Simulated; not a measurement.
# BeNiTe6, a composed functional: a self-consistent calculation at fixed positions

Program: an electronic-structure code (development build), plane waves with its own PAW datasets. The cell is a known structure type with other elements put in, at an estimated volume. It was generated, and needn't be a real material.

## Input

Lengths are in Å, energies in eV and positions fractional. Keys for the starting density, mixing and convergence are left out.

```yaml
crystal:
  lattice:
    - [3.263882, 5.653207, 0.0]
    - [-3.263882, 5.653207, 0.0]
    - [0.0, -3.7688, 5.84701]
  atoms:
    - { symbol: Be, position: [0.5, 0.5, 0.5] }
    - { symbol: Ni, position: [0.0, 0.0, 0.0] }
    - { symbol: Te, position: [0.239, 0.619, 0.76] }
    - { symbol: Te, position: [0.902, 0.239, 0.76] }
    - { symbol: Te, position: [0.619, 0.902, 0.76] }
    - { symbol: Te, position: [0.761, 0.381, 0.24] }
    - { symbol: Te, position: [0.098, 0.761, 0.24] }
    - { symbol: Te, position: [0.381, 0.098, 0.24] }
kpoints:
  mp_grid: { grid: [2, 2, 2], shift: [0, 0, 0] }
magnetization:
  spin_polarized: false
scf:
  occupations: { method: fermi_dirac }
hamiltonian:
  pseudopotentials: { kind: paw }
  xc:
    exchange: pbe
    correlation: pbe
    exx: { coeff: 0.449, omega: 0.214 }
basis:
  ecutwfc: 420
```

## Result

The hybrid ran on the mesh above. Its free energy and density were then corrected to a 4×4×3 mesh, by adding the change that a PBE run showed between the two meshes.

- Free energy: -47853.5600 eV per cell, -5981.6950 eV per atom (its zero depends on the PAW datasets)
- Valence electrons: 116
- k-points at the start of the run: 4
- Spin: not polarised

Electrons near each atom are the smooth valence density's integral over a sphere (radii in Å: Be 1.31, Ni 1.38, Te 1.40). The spheres may overlap, only waves up to 11 Å⁻¹ are summed, and the values aren't ionic charges.

| Atom | Electrons |
|---|---|
| Be 1 | 1.63 |
| Ni 2 | 18.29 |
| Te 3 | 13.96 |
| Te 4 | 13.96 |
| Te 5 | 13.96 |
| Te 6 | 13.96 |
| Te 7 | 13.96 |
| Te 8 | 13.96 |

Long-wave Fourier components of the smooth valence density, as its integral over the cell times exp(-iG·r), in electrons:

| h k l | d, Å | Re | Im |
|---|---|---|---|
| 0 0 1 | 5.847 | 20.3 | 0.00 |
| 1 0 0 | 5.381 | 19.0 | 0.00 |
| 0 1 0 | 5.381 | 19.0 | 0.00 |
| 1 1 -1 | 5.381 | 19.0 | 0.00 |
| 1 0 -1 | 4.752 | 23.7 | 0.00 |
| 0 1 -1 | 4.752 | 23.7 | 0.00 |
| 1 1 0 | 4.752 | 23.7 | 0.00 |
| 1 0 1 | 3.465 | 10.0 | 0.00 |
| 0 1 1 | 3.465 | 10.0 | 0.00 |
| 1 1 -2 | 3.465 | 10.0 | 0.00 |
| 1 -1 0 | 3.264 | -14.2 | 0.00 |
| 2 1 -1 | 3.264 | -14.2 | 0.00 |
| 1 2 -1 | 3.264 | -14.2 | 0.00 |
| 0 1 -2 | 2.981 | 11.0 | 0.00 |

This state isn't known to be the ground state.
